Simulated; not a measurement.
# O8Ag2La2Ti2, PBE: a self-consistent calculation at fixed positions

Program: an electronic-structure code (development build), plane waves with its own PAW datasets. The cell matches entry 1509434 of the Crystallography Open Database, at 0.995 times its volume per atom.

## Input

Lengths are in Å, energies in eV and positions fractional. Keys for the starting density, mixing and convergence are left out.

```yaml
crystal:
  lattice:
    - [3.74127, 0.0, 0.0]
    - [0.0, 3.74127, 0.0]
    - [0.0, 0.0, 13.254492]
  atoms:
    - { symbol: O, position: [0.0, 0.0, 0.241] }
    - { symbol: O, position: [0.5, 0.5, 0.241] }
    - { symbol: O, position: [0.5, 0.5, 0.759] }
    - { symbol: O, position: [0.0, 0.0, 0.759] }
    - { symbol: Ag, position: [0.0, 0.5, 0.5806] }
    - { symbol: Ag, position: [0.5, 0.0, 0.4194] }
    - { symbol: La, position: [0.0, 0.5, 0.8908] }
    - { symbol: La, position: [0.5, 0.0, 0.1092] }
    - { symbol: Ti, position: [0.0, 0.5, 0.276] }
    - { symbol: Ti, position: [0.5, 0.0, 0.724] }
    - { symbol: O, position: [0.0, 0.5, 0.077] }
    - { symbol: O, position: [0.5, 0.0, 0.923] }
    - { symbol: O, position: [0.0, 0.5, 0.404] }
    - { symbol: O, position: [0.5, 0.0, 0.596] }
kpoints:
  mp_grid: { grid: [5, 5, 2], shift: [0.5, 0.5, 0.5] }
magnetization:
  spin_polarized: false
scf:
  occupations: { method: fermi_dirac }
  lower_state_search: "off"
hamiltonian:
  pseudopotentials: { kind: paw }
  xc: pbe
basis:
  ecutwfc: 420
```

## Result

- Free energy: -37235.5772 eV per cell, -2659.6841 eV per atom (its zero depends on the PAW datasets)
- Energy extrapolated to zero smearing: -37235.5772 eV per cell
- Valence electrons: 132
- k-points at the start of the run: 6
- Spin: not polarised

Electrons near each atom are the smooth valence density's integral over a sphere (radii in Å: O 0.95, Ag 1.40, La 1.40, Ti 1.40). The spheres may overlap, only waves up to 11 Å⁻¹ are summed, and the values aren't ionic charges.

| Atom | Electrons |
|---|---|
| O 1 | 5.77 |
| O 2 | 5.77 |
| O 3 | 5.77 |
| O 4 | 5.77 |
| Ag 5 | 17.81 |
| Ag 6 | 17.81 |
| La 7 | 8.21 |
| La 8 | 8.21 |
| Ti 9 | 12.58 |
| Ti 10 | 12.58 |
| O 11 | 5.62 |
| O 12 | 5.62 |
| O 13 | 5.69 |
| O 14 | 5.69 |

Long-wave Fourier components of the smooth valence density, as its integral over the cell times exp(-iG·r), in electrons:

| h k l | d, Å | Re | Im |
|---|---|---|---|
| 0 0 1 | 13.255 | -18.1 | 0.00 |
| 0 0 2 | 6.627 | -10.4 | 0.00 |
| 0 0 3 | 4.418 | 0.99 | 0.00 |
| 0 1 1 | 3.601 | 0.00 | 5.92 |
| 0 1 -1 | 3.601 | 0.00 | -5.92 |
| 1 0 1 | 3.601 | 0.00 | -5.92 |
| 1 0 -1 | 3.601 | 0.00 | 5.92 |
| 0 0 4 | 3.314 | -0.19 | 0.00 |
| 0 1 2 | 3.258 | 0.00 | 7.83 |
| 0 1 -2 | 3.258 | 0.00 | -7.83 |
| 1 0 2 | 3.258 | 0.00 | -7.83 |
| 1 0 -2 | 3.258 | 0.00 | 7.83 |
| 0 1 3 | 2.855 | 0.00 | -26.0 |
| 0 1 -3 | 2.855 | 0.00 | 26.0 |

This state isn't known to be the ground state.
